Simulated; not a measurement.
# Sr3Cr2O7, a composed functional: a self-consistent calculation at fixed positions

Program: an electronic-structure code (development build), plane waves with its own PAW datasets. The cell is a known structure type with other elements put in, at an estimated volume. It was generated, and needn't be a real material.

## Input

Lengths are in Å, energies in eV and positions fractional. Keys for the starting density, mixing and convergence are left out.

```yaml
crystal:
  lattice:
    - [0.0, 3.85602764, 0.0]
    - [3.85602764, 0.0, 0.0]
    - [1.92801332, 1.92801332, -10.18547132]
  atoms:
    - { symbol: Sr, position: [0.5, 0.5, 0.0] }
    - { symbol: Sr, position: [0.3144, 0.3144, 0.3712] }
    - { symbol: Sr, position: [0.6856, 0.6856, 0.6288] }
    - { symbol: Cr, position: [0.0972, 0.0972, 0.8056] }
    - { symbol: Cr, position: [0.9028, 0.9028, 0.1944] }
    - { symbol: O, position: [0.0, 0.0, 0.0] }
    - { symbol: O, position: [0.1952, 0.1952, 0.6096] }
    - { symbol: O, position: [0.8048, 0.8048, 0.3904] }
    - { symbol: O, position: [0.5961, 0.0961, 0.8078] }
    - { symbol: O, position: [0.0961, 0.5961, 0.8078] }
    - { symbol: O, position: [0.4039, 0.9039, 0.1922] }
    - { symbol: O, position: [0.9039, 0.4039, 0.1922] }
kpoints:
  mp_grid: { grid: [5, 5, 2], shift: [0.0, 0.0, 0.5] }
magnetization:
  spin_polarized: false
scf:
  occupations: { method: fermi_dirac }
  lower_state_search: "off"
hamiltonian:
  pseudopotentials: { kind: paw }
  xc: { exchange: { pbe: 0.68, slater: 0.32 }, correlation: lda }
basis:
  ecutwfc: 420
```

## Result

- Free energy: -21373.8332 eV per cell, -1781.1528 eV per atom (its zero depends on the PAW datasets)
- Energy extrapolated to zero smearing: -21373.7176 eV per cell
- Valence electrons: 100
- k-points at the start of the run: 15
- Spin: not polarised

Electrons near each atom are the smooth valence density's integral over a sphere (radii in Å: Sr 1.40, Cr 1.40, O 0.95). The spheres may overlap, only waves up to 11 Å⁻¹ are summed, and the values aren't ionic charges.

| Atom | Electrons |
|---|---|
| Sr 1 | 8.06 |
| Sr 2 | 8.11 |
| Sr 3 | 8.11 |
| Cr 4 | 14.39 |
| Cr 5 | 14.39 |
| O 6 | 5.68 |
| O 7 | 5.65 |
| O 8 | 5.65 |
| O 9 | 5.72 |
| O 10 | 5.72 |
| O 11 | 5.72 |
| O 12 | 5.72 |

Long-wave Fourier components of the smooth valence density, as its integral over the cell times exp(-iG·r), in electrons:

| h k l | d, Å | Re | Im |
|---|---|---|---|
| 0 0 1 | 10.185 | 10.8 | 0.00 |
| 0 0 2 | 5.093 | -20.3 | 0.00 |
| 0 1 0 | 3.789 | 15.2 | 0.00 |
| 0 1 1 | 3.789 | 15.2 | 0.00 |
| 1 0 0 | 3.789 | 15.2 | 0.00 |
| 1 0 1 | 3.789 | 15.2 | 0.00 |
| 0 0 3 | 3.395 | -11.4 | 0.00 |
| 0 1 2 | 3.353 | -3.99 | 0.00 |
| 0 1 -1 | 3.353 | -3.99 | 0.00 |
| 1 0 2 | 3.353 | -3.99 | 0.00 |
| 1 0 -1 | 3.353 | -3.99 | 0.00 |
| 0 1 3 | 2.801 | -16.6 | 0.00 |
| 0 1 -2 | 2.801 | -16.6 | 0.00 |
| 1 0 3 | 2.801 | -16.6 | 0.00 |

This state isn't known to be the ground state.
